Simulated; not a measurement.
# S4N4C4Ca2, a composed functional: a self-consistent calculation at fixed positions

Program: an electronic-structure code (development build), plane waves with its own PAW datasets. The cell is strained, with displaced atoms. It was generated, and needn't be a real material.

## Input

Lengths are in Å, energies in eV and positions fractional. Keys for the starting density, mixing and convergence are left out.

```yaml
crystal:
  lattice:
    - [4.919427, 3.325386, 0.007282]
    - [4.847329, -3.217452, 0.002193]
    - [0.106649, -0.004971, -7.925088]
  atoms:
    - { symbol: S, position: [0.74126, 0.853727, 0.325375] }
    - { symbol: S, position: [0.149634, 0.26155, 0.177622] }
    - { symbol: S, position: [0.262623, 0.146491, 0.666762] }
    - { symbol: S, position: [0.852219, 0.742367, 0.823265] }
    - { symbol: "N", position: [0.766534, 0.351452, 0.551807] }
    - { symbol: "N", position: [0.664351, 0.2336, 0.948067] }
    - { symbol: "N", position: [0.232705, 0.659317, 0.447772] }
    - { symbol: "N", position: [0.342818, 0.765422, 0.051646] }
    - { symbol: C, position: [0.9688, 0.258879, 0.608096] }
    - { symbol: C, position: [0.745072, 0.022801, 0.894803] }
    - { symbol: C, position: [0.020233, 0.75367, 0.39592] }
    - { symbol: C, position: [0.250233, 0.981768, 0.103536] }
    - { symbol: Ca, position: [0.592459, 0.414665, 0.254487] }
    - { symbol: Ca, position: [0.411313, 0.599472, 0.749223] }
kpoints:
  mp_grid: { grid: [4, 4, 3], shift: [0.5, 0.5, 0.0] }
magnetization:
  spin_polarized: false
scf:
  occupations: { method: fermi_dirac }
  lower_state_search: "off"
hamiltonian:
  pseudopotentials: { kind: paw }
  xc: { exchange: b88, correlation: lyp }
basis:
  ecutwfc: 420
```

## Result

- Free energy: -9827.0645 eV per cell, -701.9332 eV per atom (its zero depends on the PAW datasets)
- Energy extrapolated to zero smearing: -9827.0645 eV per cell
- Valence electrons: 80
- k-points at the start of the run: 24
- Spin: not polarised

Electrons near each atom are the smooth valence density's integral over a sphere (radii in Å: S 1.32, N 1.02, C 1.06, Ca 1.40). The spheres may overlap, only waves up to 11 Å⁻¹ are summed, and the values aren't ionic charges.

| Atom | Electrons |
|---|---|
| S 1 | 5.66 |
| S 2 | 5.68 |
| S 3 | 5.58 |
| S 4 | 5.70 |
| N 5 | 5.28 |
| N 6 | 5.25 |
| N 7 | 5.19 |
| N 8 | 5.20 |
| C 9 | 4.66 |
| C 10 | 4.72 |
| C 11 | 4.59 |
| C 12 | 4.62 |
| Ca 13 | 8.32 |
| Ca 14 | 8.32 |

Long-wave Fourier components of the smooth valence density, as the integral over the cell of the density times exp(-iG·r), in electrons:

| h k l | d, Å | Re | Im |
|---|---|---|---|
| 0 0 1 | 7.925 | -0.59 | -0.03 |
| 1 0 0 | 5.491 | -5.86 | 0.44 |
| 0 1 0 | 5.380 | -5.89 | 0.69 |
| 1 1 0 | 4.882 | 15.5 | -0.97 |
| 1 0 1 | 4.526 | -7.33 | -0.10 |
| 1 0 -1 | 4.501 | -6.99 | 0.15 |
| 0 1 1 | 4.468 | 7.18 | 0.18 |
| 0 1 -1 | 4.434 | 8.10 | -0.21 |
| 1 1 1 | 4.180 | 0.37 | 0.20 |
| 1 1 -1 | 4.134 | -0.16 | 0.08 |
| 0 0 2 | 3.963 | -6.23 | 0.17 |
| 1 -1 0 | 3.271 | -0.21 | -0.03 |
| 1 0 2 | 3.222 | -5.45 | -0.39 |
| 1 0 -2 | 3.204 | 18.4 | -0.15 |

This state isn't known to be the ground state.
